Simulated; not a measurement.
# NiI2, PBE: a self-consistent calculation at fixed positions

Program: an electronic-structure code (development build), plane waves with its own PAW datasets. The cell is a known structure type with other elements put in, then strained and with its atoms displaced. It was generated, and needn't be a real material.

## Input

Lengths are in Å, energies in eV and positions fractional. Keys for the starting density, mixing and convergence are left out.

```yaml
crystal:
  lattice:
    - [2.022254, 3.496673, -0.002659]
    - [-2.017734, 3.494063, 0.002677]
    - [-0.008623, 1.7e-05, 6.527074]
  atoms:
    - { symbol: Ni, position: [0.973737, 0.001833, 0.986769] }
    - { symbol: I, position: [0.343294, 0.334228, 0.250491] }
    - { symbol: I, position: [0.644879, 0.604884, 0.735691] }
kpoints:
  mp_grid: { grid: [5, 5, 3], shift: [0.0, 0.0, 0.0] }
magnetization:
  spin_polarized: false
scf:
  occupations: { method: tetrahedron }
  lower_state_search: "off"
hamiltonian:
  pseudopotentials: { kind: paw }
  xc: pbe
basis:
  ecutwfc: 420
```

## Result

- Free energy: -20865.2285 eV per cell, -6955.0762 eV per atom (its zero depends on the PAW datasets)
- Valence electrons: 52
- k-points at the start of the run: 38
- Spin: not polarised

Electrons near each atom are the smooth valence density's integral over a sphere (radii in Å: Ni 1.38, I 1.40). The spheres may overlap, only waves up to 11 Å⁻¹ are summed, and the values aren't ionic charges.

| Atom | Electrons |
|---|---|
| Ni 1 | 17.11 |
| I 2 | 14.98 |
| I 3 | 15.01 |

Long-wave Fourier components of the smooth valence density, as its integral over the cell times exp(-iG·r), in electrons:

| h k l | d, Å | Re | Im |
|---|---|---|---|
| 0 0 1 | 6.527 | 15.3 | 1.32 |
| 1 0 0 | 3.500 | 1.01 | 1.89 |
| 0 1 0 | 3.496 | -0.26 | -3.03 |
| 1 1 0 | 3.495 | 9.32 | 1.05 |
| 0 0 2 | 3.264 | -7.55 | 0.47 |
| 1 0 -1 | 3.087 | 31.0 | 1.02 |
| 0 1 1 | 3.085 | -0.77 | -2.50 |
| 1 0 1 | 3.082 | -2.83 | 2.09 |
| 1 1 1 | 3.081 | 32.8 | 8.65 |
| 1 1 -1 | 3.081 | -5.82 | -2.70 |
| 0 1 -1 | 3.079 | 29.6 | 1.06 |
| 1 0 -2 | 2.390 | 20.1 | -0.40 |
| 0 1 2 | 2.388 | 23.0 | 5.04 |
| 1 1 2 | 2.385 | 13.4 | 4.42 |

This state isn't known to be the ground state.
